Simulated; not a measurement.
# Na2Cr2S4, PBE with spin-orbit coupling: a self-consistent calculation at fixed positions

Program: an electronic-structure code (development build), plane waves with its own PAW datasets. The cell matches entry 9012109 of the Crystallography Open Database, at 0.977 times its volume per atom.

## Input

Lengths are in Å, energies in eV and positions fractional. Keys for the starting density, mixing and convergence are left out.

```yaml
crystal:
  lattice:
    - [0.0, 2.03652102, 12.89575673]
    - [3.52734721, 0.0, 0.0]
    - [0.0, -2.03651109, 6.44787837]
  atoms:
    - { symbol: Na, position: [0.0, 0.5, 0.5] }
    - { symbol: Na, position: [0.5, 0.0, 0.5] }
    - { symbol: Cr, position: [0.0, 0.0, 0.0], spin: 3, spin_axis: [0.0, 0.15599, 0.98776] }
    - { symbol: Cr, position: [0.5, 0.5, 0.0], spin: 3, spin_axis: [0.0, 0.15599, 0.98776] }
    - { symbol: S, position: [0.2662, 0.0, 0.2662] }
    - { symbol: S, position: [0.7662, 0.5, 0.2662] }
    - { symbol: S, position: [0.2338, 0.5, 0.7338] }
    - { symbol: S, position: [0.7338, 0.0, 0.7338] }
kpoints:
  mp_grid: { grid: [3, 5, 6], shift: [0.5, 0.5, 0.0] }
magnetization:
  noncollinear: true
  spin_orbit: true
scf:
  occupations: { method: fermi_dirac }
hamiltonian:
  pseudopotentials: { kind: paw_fr }
  xc: pbe
basis:
  ecutwfc: 420
```

## Result

- Free energy: -13344.5022 eV per cell, -1668.0628 eV per atom (its zero depends on the PAW datasets)
- Energy extrapolated to zero smearing: -13344.5013 eV per cell
- Valence electrons: 70
- k-points at the start of the run: 30
- Spin: spinor wavefunctions
- Total spin moment of the cell: about (0.0, 0.9, 5.9) μB

Electrons near each atom are the smooth valence density's integral over a sphere (radii in Å: Na 1.40, Cr 1.40, S 1.32). The spheres may overlap, only waves up to 11 Å⁻¹ are summed, and the values aren't ionic charges. The spin moments are the program's own, under a smooth weight round each atom that overlaps its neighbours', so an atom can show some of a neighbour's spin and they needn't add up to the total.

| Atom | Electrons | Spin moment (x, y, z), μB |
|---|---|---|
| Na 1 | 8.34 | 0.00, 0.00, 0.00 |
| Na 2 | 8.34 | 0.00, 0.00, 0.00 |
| Cr 3 | 13.41 | 0.00, 0.41, 2.61 |
| Cr 4 | 13.41 | 0.00, 0.41, 2.61 |
| S 5 | 5.46 | 0.00, 0.01, 0.04 |
| S 6 | 5.46 | 0.00, 0.01, 0.04 |
| S 7 | 5.46 | 0.00, 0.01, 0.04 |
| S 8 | 5.46 | 0.00, 0.01, 0.04 |

Long-wave Fourier components of the smooth valence density, as its integral over the cell times exp(-iG·r), in electrons:

| h k l | d, Å | Re | Im |
|---|---|---|---|
| 2 0 1 | 6.448 | 14.9 | 0.00 |
| 4 0 2 | 3.224 | 23.3 | 0.00 |
| 1 1 0 | 3.017 | 4.35 | 0.00 |
| 1 -1 0 | 3.017 | 4.35 | 0.00 |
| 0 0 1 | 3.017 | 4.35 | 0.00 |
| 2 0 0 | 2.913 | 21.5 | 0.00 |
| 1 1 1 | 2.913 | 21.5 | 0.00 |
| 1 -1 1 | 2.913 | 21.5 | 0.00 |
| 3 1 1 | 2.583 | 36.4 | 0.00 |
| 3 -1 1 | 2.583 | 36.4 | 0.00 |
| 2 0 2 | 2.583 | 36.4 | 0.00 |
| 4 0 1 | 2.397 | 0.72 | 0.00 |
| 3 1 2 | 2.397 | 0.72 | 0.00 |
| 3 -1 2 | 2.397 | 0.72 | 0.00 |

This state isn't known to be the ground state.
